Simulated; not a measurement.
# Nd3Ge4Li4, PBE: a self-consistent calculation at fixed positions

Program: an electronic-structure code (development build), plane waves with its own PAW datasets. The cell is strained, with displaced atoms. It was generated, and needn't be a real material.

## Input

Lengths are in Å, energies in eV and positions fractional. Keys for the starting density, mixing and convergence are left out.

```yaml
crystal:
  lattice:
    - [-0.023192, 6.809948, 0.067728]
    - [4.448667, -0.015047, -0.032735]
    - [2.267084, 3.324499, -7.313244]
  atoms:
    - { symbol: Nd, position: [0.011383, 0.978594, 0.994348] }
    - { symbol: Nd, position: [0.362667, 0.834989, 0.244259] }
    - { symbol: Nd, position: [0.627069, 0.109869, 0.750289] }
    - { symbol: Ge, position: [0.666406, 0.475967, 0.005481] }
    - { symbol: Ge, position: [0.336507, 0.504211, 0.985956] }
    - { symbol: Ge, position: [0.19854, 0.198234, 0.573227] }
    - { symbol: Ge, position: [0.789024, 0.806, 0.433848] }
    - { symbol: Li, position: [0.650913, 0.318048, 0.353099] }
    - { symbol: Li, position: [0.005763, 0.32505, 0.347002] }
    - { symbol: Li, position: [0.358023, 0.670701, 0.676627] }
    - { symbol: Li, position: [0.969769, 0.662034, 0.661136] }
kpoints:
  mp_grid: { grid: [3, 4, 3], shift: [0.5, 0.0, 0.5] }
magnetization:
  spin_polarized: false
scf:
  occupations: { method: fermi_dirac }
  lower_state_search: "off"
hamiltonian:
  pseudopotentials: { kind: paw }
  xc: pbe
basis:
  ecutwfc: 420
```

## Result

- Free energy: -39993.1487 eV per cell, -3635.7408 eV per atom (its zero depends on the PAW datasets)
- Energy extrapolated to zero smearing: -39992.2271 eV per cell
- Valence electrons: 110
- k-points at the start of the run: 19
- Spin: not polarised

Electrons near each atom are the smooth valence density's integral over a sphere (radii in Å: Nd 1.40, Ge 1.40, Li 1.40). The spheres may overlap, only waves up to 11 Å⁻¹ are summed, and the values aren't ionic charges.

| Atom | Electrons |
|---|---|
| Nd 1 | 11.49 |
| Nd 2 | 11.53 |
| Nd 3 | 11.56 |
| Ge 4 | 13.12 |
| Ge 5 | 13.19 |
| Ge 6 | 12.89 |
| Ge 7 | 12.95 |
| Li 8 | 2.87 |
| Li 9 | 2.94 |
| Li 10 | 2.92 |
| Li 11 | 2.95 |

Long-wave Fourier components of the smooth valence density, as its integral over the cell times exp(-iG·r), in electrons:

| h k l | d, Å | Re | Im |
|---|---|---|---|
| 0 0 1 | 7.329 | 9.05 | 2.02 |
| 1 0 0 | 6.222 | -7.81 | -0.42 |
| 1 0 1 | 6.129 | -11.6 | -2.19 |
| 0 1 1 | 4.274 | -1.88 | 2.28 |
| 0 1 0 | 4.239 | 1.54 | 1.64 |
| 1 0 -1 | 4.008 | -9.54 | -1.54 |
| 1 0 2 | 3.933 | -4.70 | 0.79 |
| 1 -1 0 | 3.735 | 19.3 | 1.20 |
| 1 1 1 | 3.713 | 22.3 | -1.82 |
| 0 0 2 | 3.664 | 23.5 | 1.01 |
| 2 0 1 | 3.404 | 26.3 | 1.52 |
| 1 -1 -1 | 3.360 | -0.99 | -4.09 |
| 1 1 2 | 3.314 | -3.66 | 2.52 |
| 0 1 2 | 3.314 | -24.5 | -2.75 |

This state isn't known to be the ground state.
